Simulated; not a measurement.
# Bi8W4, r2SCAN with spin-orbit coupling: a self-consistent calculation at fixed positions

Program: an electronic-structure code (development build), plane waves with its own PAW datasets. The cell is a known structure type with other elements put in, at an estimated volume. It was generated, and needn't be a real material.

## Input

Lengths are in Å, energies in eV and positions fractional. Keys for the starting density, mixing and convergence are left out.

```yaml
crystal:
  lattice:
    - [-5.780746, 0.0, 0.0]
    - [2.890373, 0.0, 9.769887]
    - [2.890373, 5.171479, 0.0]
  atoms:
    - { symbol: Bi, position: [0.04615, 0.0923, 0.25] }
    - { symbol: Bi, position: [0.20385, 0.4077, 0.25] }
    - { symbol: Bi, position: [0.95385, 0.9077, 0.75] }
    - { symbol: Bi, position: [0.79615, 0.5923, 0.75] }
    - { symbol: Bi, position: [0.4571, 0.25, 0.9142] }
    - { symbol: Bi, position: [0.7929, 0.25, 0.5858] }
    - { symbol: Bi, position: [0.5429, 0.75, 0.0858] }
    - { symbol: Bi, position: [0.2071, 0.75, 0.4142] }
    - { symbol: W, position: [0.49898, 0.99796, 0.25] }
    - { symbol: W, position: [0.75102, 0.50204, 0.25] }
    - { symbol: W, position: [0.50102, 0.00204, 0.75] }
    - { symbol: W, position: [0.24898, 0.49796, 0.75] }
kpoints:
  mp_grid: { grid: [4, 2, 4], shift: [0.0, 0.0, 0.0] }
magnetization:
  noncollinear: true
  spin_orbit: true
scf:
  occupations: { method: fermi_dirac }
hamiltonian:
  pseudopotentials: { kind: paw_fr }
  xc: r2scan
basis:
  ecutwfc: 500
```

## Result

- Free energy: -140501.4518 eV per cell, -11708.4543 eV per atom (its zero depends on the PAW datasets)
- Energy extrapolated to zero smearing: -140501.2881 eV per cell
- Valence electrons: 176
- k-points at the start of the run: 14
- Spin: spinor wavefunctions, with every site's spin moment under 0.01 μB

Electrons near each atom are the smooth valence density's integral over a sphere (radii in Å: Bi 1.40, W 1.40). The spheres may overlap, only waves up to 11 Å⁻¹ are summed, and the values aren't ionic charges.

| Atom | Electrons |
|---|---|
| Bi 1 | 12.93 |
| Bi 2 | 12.93 |
| Bi 3 | 12.93 |
| Bi 4 | 12.93 |
| Bi 5 | 12.97 |
| Bi 6 | 12.97 |
| Bi 7 | 12.97 |
| Bi 8 | 12.97 |
| W 9 | 12.26 |
| W 10 | 12.26 |
| W 11 | 12.26 |
| W 12 | 12.26 |

Long-wave Fourier components of the smooth valence density, as its integral over the cell times exp(-iG·r), in electrons:

| h k l | d, Å | Re | Im |
|---|---|---|---|
| 1 0 0 | 4.886 | -8.86 | 0.00 |
| 1 0 -1 | 4.886 | -8.86 | 0.00 |
| 1 -1 0 | 4.886 | -8.86 | 0.00 |
| 1 -1 -1 | 4.886 | 8.86 | 0.00 |
| 0 2 0 | 4.885 | 15.6 | 0.00 |
| 0 1 1 | 4.571 | -1.07 | 0.00 |
| 0 1 -1 | 4.571 | 1.07 | 0.00 |
| 1 1 0 | 3.989 | -7.67 | 0.00 |
| 1 1 -1 | 3.989 | 7.67 | 0.00 |
| 1 -2 0 | 3.989 | -7.67 | 0.00 |
| 1 -2 -1 | 3.989 | -7.67 | 0.00 |
| 1 2 0 | 3.090 | 14.9 | 0.00 |
| 1 2 -1 | 3.090 | 14.9 | 0.00 |
| 1 -3 0 | 3.090 | 14.9 | 0.00 |

This state isn't known to be the ground state.
